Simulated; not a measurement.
# HfIr, r2SCAN: a self-consistent calculation at fixed positions

Program: an electronic-structure code (development build), plane waves with its own PAW datasets. The cell is a known structure type with other elements put in, at an estimated volume. It was generated, and needn't be a real material.

## Input

Lengths are in Å, energies in eV and positions fractional. Keys for the starting density, mixing and convergence are left out.

```yaml
crystal:
  lattice:
    - [3.278461, 0.0, 0.0]
    - [0.0, 3.278461, 0.0]
    - [0.0, 0.0, 3.278461]
  atoms:
    - { symbol: Hf, position: [0.5, 0.5, 0.5] }
    - { symbol: Ir, position: [0.0, 0.0, 0.0] }
kpoints:
  mp_grid: { grid: [6, 6, 6], shift: [0.0, 0.0, 0.0] }
magnetization:
  spin_polarized: false
scf:
  occupations: { method: gaussian, width: 0.1951 }
  lower_state_search: "off"
hamiltonian:
  pseudopotentials: { kind: paw }
  xc: r2scan
basis:
  ecutwfc: 500
```

## Result

- Free energy: -27683.7089 eV per cell, -13841.8544 eV per atom (its zero depends on the PAW datasets)
- Energy extrapolated to zero smearing: -27683.6987 eV per cell
- Valence electrons: 43
- k-points at the start of the run: 20
- Spin: not polarised

Electrons near each atom are the smooth valence density's integral over a sphere (radii in Å: Hf 1.40, Ir 1.40). The spheres may overlap, only waves up to 11 Å⁻¹ are summed, and the values aren't ionic charges.

| Atom | Electrons |
|---|---|
| Hf 1 | 24.02 |
| Ir 2 | 16.12 |

Long-wave Fourier components of the smooth valence density, as its integral over the cell times exp(-iG·r), in electrons:

| h k l | d, Å | Re | Im |
|---|---|---|---|
| 0 0 1 | 3.279 | -7.48 | 0.00 |
| 0 1 0 | 3.279 | -7.48 | 0.00 |
| 1 0 0 | 3.279 | -7.48 | 0.00 |
| 0 1 1 | 2.318 | 21.4 | 0.00 |
| 0 1 -1 | 2.318 | 21.4 | 0.00 |
| 1 0 1 | 2.318 | 21.4 | 0.00 |
| 1 0 -1 | 2.318 | 21.4 | 0.00 |
| 1 1 0 | 2.318 | 21.4 | 0.00 |
| 1 -1 0 | 2.318 | 21.4 | 0.00 |
| 1 1 1 | 1.893 | -6.35 | 0.00 |
| 1 1 -1 | 1.893 | -6.35 | 0.00 |
| 1 -1 1 | 1.893 | -6.35 | 0.00 |
| 1 -1 -1 | 1.893 | -6.35 | 0.00 |
| 0 0 2 | 1.639 | 12.9 | 0.00 |

This state isn't known to be the ground state.
